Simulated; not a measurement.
# Co2Zn2P2F2, PBE: a self-consistent calculation at fixed positions

Program: an electronic-structure code (development build), plane waves with its own PAW datasets. The cell is a known structure type with other elements put in, at an estimated volume. It was generated, and needn't be a real material.

## Input

Lengths are in Å, energies in eV and positions fractional. Keys for the starting density, mixing and convergence are left out.

```yaml
crystal:
  lattice:
    - [3.648365, 0.0, 0.0]
    - [0.0, 3.648365, 0.0]
    - [0.0, 0.0, 8.301572]
  atoms:
    - { symbol: Co, position: [0.25, 0.25, 0.33177], spin: 3, spin_axis: [0.0, 0.0, 1.0] }
    - { symbol: Co, position: [0.75, 0.75, 0.66823], spin: -3, spin_axis: [0.0, 0.0, 1.0] }
    - { symbol: Zn, position: [0.25, 0.75, 0.0] }
    - { symbol: Zn, position: [0.75, 0.25, 0.0] }
    - { symbol: P, position: [0.75, 0.75, 0.1491] }
    - { symbol: P, position: [0.25, 0.25, 0.8509] }
    - { symbol: F, position: [0.25, 0.75, 0.5] }
    - { symbol: F, position: [0.75, 0.25, 0.5] }
kpoints:
  mp_grid: { grid: [5, 5, 2], shift: [0.5, 0.5, 0.0] }
magnetization:
  noncollinear: true
  spin_orbit: false
scf:
  occupations: { method: gaussian, width: 0.0183 }
hamiltonian:
  pseudopotentials: { kind: paw }
  xc: pbe
basis:
  ecutwfc: 420
```

## Result

- Free energy: -20012.6721 eV per cell, -2501.5840 eV per atom (its zero depends on the PAW datasets)
- Energy extrapolated to zero smearing: -20012.6721 eV per cell
- Valence electrons: 82
- k-points at the start of the run: 12
- Spin: spinor wavefunctions
- Total spin moment of the cell: about (0.0, 0.0, 0.0) μB

Electrons near each atom are the smooth valence density's integral over a sphere (radii in Å: Co 1.39, Zn 1.40, P 1.39, F 0.96). The spheres may overlap, only waves up to 11 Å⁻¹ are summed, and the values aren't ionic charges. The spin moments are the program's own, under a smooth weight round each atom that overlaps its neighbours', so an atom can show some of a neighbour's spin and they needn't add up to the total.

| Atom | Electrons | Spin moment (x, y, z), μB |
|---|---|---|
| Co 1 | 15.72 | 0.00, 0.00, 2.36 |
| Co 2 | 15.72 | 0.00, 0.00, -2.36 |
| Zn 3 | 12.33 | 0.00, 0.00, 0.00 |
| Zn 4 | 12.33 | 0.00, 0.00, 0.00 |
| P 5 | 5.07 | 0.00, 0.00, 0.04 |
| P 6 | 5.07 | 0.00, 0.00, -0.04 |
| F 7 | 6.66 | 0.00, 0.00, 0.00 |
| F 8 | 6.66 | 0.00, 0.00, 0.00 |

Long-wave Fourier components of the smooth valence density, as its integral over the cell times exp(-iG·r), in electrons:

| h k l | d, Å | Re | Im |
|---|---|---|---|
| 0 0 1 | 8.302 | -1.65 | 0.00 |
| 0 0 2 | 4.151 | 15.4 | 0.00 |
| 0 1 1 | 3.340 | -19.1 | 0.00 |
| 0 1 -1 | 3.340 | 19.1 | 0.00 |
| 1 0 1 | 3.340 | -19.1 | 0.00 |
| 1 0 -1 | 3.340 | 19.1 | 0.00 |
| 0 0 3 | 2.767 | 26.7 | 0.00 |
| 0 1 2 | 2.740 | 23.0 | 0.00 |
| 0 1 -2 | 2.740 | -23.0 | 0.00 |
| 1 0 2 | 2.740 | 23.0 | 0.00 |
| 1 0 -2 | 2.740 | -23.0 | 0.00 |
| 1 1 0 | 2.580 | -0.14 | 0.00 |
| 1 -1 0 | 2.580 | 0.14 | 0.00 |
| 1 1 1 | 2.464 | 15.0 | 0.00 |

This state isn't known to be the ground state.
